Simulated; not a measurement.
# Dy4As4Te4, PBE: a self-consistent calculation at fixed positions

Program: an electronic-structure code (development build), plane waves with its own PAW datasets. The cell is strained, with displaced atoms. It was generated, and needn't be a real material.

## Input

Lengths are in Å, energies in eV and positions fractional. Keys for the starting density, mixing and convergence are left out.

```yaml
crystal:
  lattice:
    - [7.443734, 0.04198, 0.071429]
    - [0.022542, 4.068687, 0.004704]
    - [0.093669, 0.011488, 9.889257]
  atoms:
    - { symbol: Dy, position: [0.219557, 0.253898, 0.336715] }
    - { symbol: Dy, position: [0.273047, 0.745898, 0.844023] }
    - { symbol: Dy, position: [0.718211, 0.223822, 0.15653] }
    - { symbol: Dy, position: [0.781856, 0.772458, 0.65565] }
    - { symbol: As, position: [0.100617, 0.244296, 0.038462] }
    - { symbol: As, position: [0.41116, 0.746508, 0.537004] }
    - { symbol: As, position: [0.593875, 0.235683, 0.454001] }
    - { symbol: As, position: [0.913233, 0.760863, 0.954678] }
    - { symbol: Te, position: [0.078303, 0.227871, 0.647305] }
    - { symbol: Te, position: [0.412055, 0.765503, 0.15081] }
    - { symbol: Te, position: [0.584433, 0.267479, 0.853155] }
    - { symbol: Te, position: [0.91854, 0.749008, 0.347706] }
kpoints:
  mp_grid: { grid: [3, 5, 2], shift: [0.5, 0.0, 0.5] }
magnetization:
  spin_polarized: false
scf:
  occupations: { method: fermi_dirac }
  lower_state_search: "off"
hamiltonian:
  pseudopotentials: { kind: paw }
  xc: pbe
basis:
  ecutwfc: 420
```

## Result

- Free energy: -89764.2656 eV per cell, -7480.3555 eV per atom (its zero depends on the PAW datasets)
- Energy extrapolated to zero smearing: -89762.7500 eV per cell
- Valence electrons: 204
- k-points at the start of the run: 15
- Spin: not polarised

Electrons near each atom are the smooth valence density's integral over a sphere (radii in Å: Dy 1.40, As 1.40, Te 1.40). The spheres may overlap, only waves up to 11 Å⁻¹ are summed, and the values aren't ionic charges.

| Atom | Electrons |
|---|---|
| Dy 1 | 17.92 |
| Dy 2 | 17.91 |
| Dy 3 | 17.90 |
| Dy 4 | 17.91 |
| As 5 | 14.01 |
| As 6 | 14.00 |
| As 7 | 14.01 |
| As 8 | 14.01 |
| Te 9 | 14.21 |
| Te 10 | 14.23 |
| Te 11 | 14.20 |
| Te 12 | 14.21 |

Long-wave Fourier components of the smooth valence density, as its integral over the cell times exp(-iG·r), in electrons:

| h k l | d, Å | Re | Im |
|---|---|---|---|
| 0 0 1 | 9.888 | 0.78 | -1.21 |
| 1 0 0 | 7.442 | 1.18 | -0.86 |
| 1 0 1 | 6.001 | 6.88 | -0.11 |
| 1 0 -1 | 5.893 | 9.01 | -3.97 |
| 0 0 2 | 4.944 | 2.11 | 1.53 |
| 1 0 2 | 4.155 | 18.3 | 0.19 |
| 1 0 -2 | 4.082 | -20.3 | 0.03 |
| 0 1 0 | 4.069 | 7.32 | 0.20 |
| 0 1 1 | 3.765 | -24.8 | -1.80 |
| 0 1 -1 | 3.760 | 23.9 | 0.39 |
| 2 0 0 | 3.721 | -13.5 | -1.86 |
| 1 1 0 | 3.587 | 2.20 | 5.15 |
| 1 -1 0 | 3.553 | 1.13 | 2.66 |
| 2 0 1 | 3.505 | 0.36 | -0.79 |

This state isn't known to be the ground state.
